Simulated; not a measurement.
# LaBi2Br4I, a composed functional: a self-consistent calculation at fixed positions

Program: an electronic-structure code (development build), plane waves with its own PAW datasets. The cell is a known structure type with other elements put in, then strained and with its atoms displaced. It was generated, and needn't be a real material.

## Input

Lengths are in Å, energies in eV and positions fractional. Keys for the starting density, mixing and convergence are left out.

```yaml
crystal:
  lattice:
    - [4.575554, 0.004554, -0.007417]
    - [0.004554, 4.606245, -0.007246]
    - [-0.017901, -0.017488, 11.065126]
  atoms:
    - { symbol: La, position: [0.007532, 0.004614, 0.004627] }
    - { symbol: Bi, position: [0.499099, 0.506397, 0.732031] }
    - { symbol: Bi, position: [0.514065, 0.479844, 0.261625] }
    - { symbol: Br, position: [0.501499, 0.997671, 0.846197] }
    - { symbol: Br, position: [0.011418, 0.487542, 0.841283] }
    - { symbol: Br, position: [0.491555, 0.001327, 0.154838] }
    - { symbol: Br, position: [0.002436, 0.48964, 0.150844] }
    - { symbol: I, position: [0.996235, 0.010913, 0.494878] }
kpoints:
  mp_grid: { grid: [4, 4, 2], shift: [0.0, 0.0, 0.0] }
magnetization:
  spin_polarized: false
scf:
  occupations: { method: methfessel_paxton, width: 0.0269 }
  lower_state_search: "off"
hamiltonian:
  pseudopotentials: { kind: paw }
  xc: { exchange: r2scan, correlation: pbesol }
basis:
  ecutwfc: 500
```

## Result

- Free energy: -49860.3642 eV per cell, -6232.5455 eV per atom (its zero depends on the PAW datasets)
- Energy extrapolated to zero smearing: -49860.3642 eV per cell
- Valence electrons: 86
- k-points at the start of the run: 20
- Spin: not polarised

Electrons near each atom are the smooth valence density's integral over a sphere (radii in Å: La 1.40, Bi 1.40, Br 1.40, I 1.40). The spheres may overlap, only waves up to 11 Å⁻¹ are summed, and the values aren't ionic charges.

| Atom | Electrons |
|---|---|
| La 1 | 8.44 |
| Bi 2 | 12.93 |
| Bi 3 | 12.97 |
| Br 4 | 6.43 |
| Br 5 | 6.44 |
| Br 6 | 6.49 |
| Br 7 | 6.48 |
| I 8 | 15.05 |

Long-wave Fourier components of the smooth valence density, as its integral over the cell times exp(-iG·r), in electrons:

| h k l | d, Å | Re | Im |
|---|---|---|---|
| 0 0 1 | 11.065 | 5.73 | -0.71 |
| 0 0 2 | 5.532 | -8.71 | -0.60 |
| 0 1 0 | 4.606 | -1.80 | -2.73 |
| 1 0 0 | 4.575 | -1.88 | 0.27 |
| 0 1 -1 | 4.257 | -2.83 | 1.15 |
| 0 1 1 | 4.248 | -6.44 | -0.36 |
| 1 0 -1 | 4.233 | -5.69 | -0.52 |
| 1 0 1 | 4.223 | -3.78 | -1.46 |
| 0 0 3 | 3.688 | -16.3 | -1.82 |
| 0 1 -2 | 3.545 | 34.4 | -1.29 |
| 0 1 2 | 3.534 | 34.8 | 1.35 |
| 1 0 -2 | 3.531 | 34.7 | -1.55 |
| 1 0 2 | 3.520 | 34.2 | 0.46 |
| 1 1 0 | 3.249 | 19.4 | -1.18 |

This state isn't known to be the ground state.
